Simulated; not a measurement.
# N2BiDy2, a composed functional: a self-consistent calculation at fixed positions

Program: an electronic-structure code (development build), plane waves with its own PAW datasets. The cell is a known structure type with other elements put in, at an estimated volume. It was generated, and needn't be a real material.

## Input

Lengths are in Å, energies in eV and positions fractional. Keys for the starting density, mixing and convergence are left out.

```yaml
crystal:
  lattice:
    - [0.0, 4.036125, 0.0]
    - [4.036125, 0.0, 0.0]
    - [2.018063, 2.018063, -6.763425]
  atoms:
    - { symbol: "N", position: [0.25, 0.75, 0.5] }
    - { symbol: "N", position: [0.75, 0.25, 0.5] }
    - { symbol: Bi, position: [0.0, 0.0, 0.0] }
    - { symbol: Dy, position: [0.344, 0.344, 0.312] }
    - { symbol: Dy, position: [0.656, 0.656, 0.688] }
kpoints:
  mp_grid: { grid: [5, 5, 3], shift: [0.5, 0.5, 0.5] }
magnetization:
  spin_polarized: false
scf:
  occupations: { method: fermi_dirac }
  lower_state_search: "off"
hamiltonian:
  pseudopotentials: { kind: paw }
  xc: { exchange: { slater: 0.49, b88: 0.51 }, correlation: lyp }
basis:
  ecutwfc: 420
```

## Result

- Free energy: -33892.3717 eV per cell, -6778.4743 eV per atom (its zero depends on the PAW datasets)
- Energy extrapolated to zero smearing: -33891.7389 eV per cell
- Valence electrons: 65
- k-points at the start of the run: 24
- Spin: not polarised

Electrons near each atom are the smooth valence density's integral over a sphere (radii in Å: N 1.02, Bi 1.40, Dy 1.40). The spheres may overlap, only waves up to 11 Å⁻¹ are summed, and the values aren't ionic charges.

| Atom | Electrons |
|---|---|
| N 1 | 4.60 |
| N 2 | 4.60 |
| Bi 3 | 12.81 |
| Dy 4 | 17.92 |
| Dy 5 | 17.92 |

Long-wave Fourier components of the smooth valence density, as its integral over the cell times exp(-iG·r), in electrons:

| h k l | d, Å | Re | Im |
|---|---|---|---|
| 0 0 1 | 6.763 | -10.1 | 0.00 |
| 0 1 1 | 3.868 | -6.41 | 0.00 |
| 1 0 1 | 3.868 | -6.41 | 0.00 |
| 0 1 0 | 3.868 | -6.41 | 0.00 |
| 1 0 0 | 3.868 | -6.41 | 0.00 |
| 0 0 2 | 3.382 | -3.09 | 0.00 |
| 0 1 2 | 3.007 | 32.7 | 0.00 |
| 0 1 -1 | 3.007 | 32.7 | 0.00 |
| 1 0 2 | 3.007 | 32.7 | 0.00 |
| 1 0 -1 | 3.007 | 32.7 | 0.00 |
| 1 1 1 | 2.854 | 25.2 | 0.00 |
| 1 -1 0 | 2.854 | 25.2 | 0.00 |
| 1 1 0 | 2.630 | 4.04 | 0.00 |
| 1 1 2 | 2.630 | 4.04 | 0.00 |

This state isn't known to be the ground state.
